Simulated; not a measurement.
# RePd, r2SCAN: a self-consistent calculation at fixed positions

Program: an electronic-structure code (development build), plane waves with its own PAW datasets. The cell is a known structure type with other elements put in, at an estimated volume. It was generated, and needn't be a real material.

## Input

Lengths are in Å, energies in eV and positions fractional. Keys for the starting density, mixing and convergence are left out.

```yaml
crystal:
  lattice:
    - [2.885875, 0.0, 0.0]
    - [0.0, 2.885875, 0.0]
    - [0.0, 0.0, 3.59606]
  atoms:
    - { symbol: Re, position: [0.0, 0.0, 0.0] }
    - { symbol: Pd, position: [0.5, 0.5, 0.5] }
kpoints:
  mp_grid: { grid: [6, 6, 5], shift: [0.0, 0.0, 0.5] }
magnetization:
  spin_polarized: false
scf:
  occupations: { method: fermi_dirac, width: 0.0527 }
  lower_state_search: "off"
hamiltonian:
  pseudopotentials: { kind: paw }
  xc: r2scan
basis:
  ecutwfc: 500
```

## Result

- Free energy: -17865.5681 eV per cell, -8932.7840 eV per atom (its zero depends on the PAW datasets)
- Energy extrapolated to zero smearing: -17865.5598 eV per cell
- Valence electrons: 33
- k-points at the start of the run: 30
- Spin: not polarised

Electrons near each atom are the smooth valence density's integral over a sphere (radii in Å: Re 1.40, Pd 1.40). The spheres may overlap, only waves up to 11 Å⁻¹ are summed, and the values aren't ionic charges.

| Atom | Electrons |
|---|---|
| Re 1 | 13.60 |
| Pd 2 | 17.67 |

Long-wave Fourier components of the smooth valence density, as its integral over the cell times exp(-iG·r), in electrons:

| h k l | d, Å | Re | Im |
|---|---|---|---|
| 0 0 1 | 3.596 | -3.45 | 0.00 |
| 0 1 0 | 2.886 | -3.45 | 0.00 |
| 1 0 0 | 2.886 | -3.45 | 0.00 |
| 0 1 1 | 2.251 | 14.2 | 0.00 |
| 0 1 -1 | 2.251 | 14.2 | 0.00 |
| 1 0 1 | 2.251 | 14.2 | 0.00 |
| 1 0 -1 | 2.251 | 14.2 | 0.00 |
| 1 1 0 | 2.041 | 12.2 | 0.00 |
| 1 -1 0 | 2.041 | 12.2 | 0.00 |
| 0 0 2 | 1.798 | 9.87 | 0.00 |
| 1 1 1 | 1.775 | -2.48 | 0.00 |
| 1 1 -1 | 1.775 | -2.48 | 0.00 |
| 1 -1 1 | 1.775 | -2.48 | 0.00 |
| 1 -1 -1 | 1.775 | -2.48 | 0.00 |

This state isn't known to be the ground state.
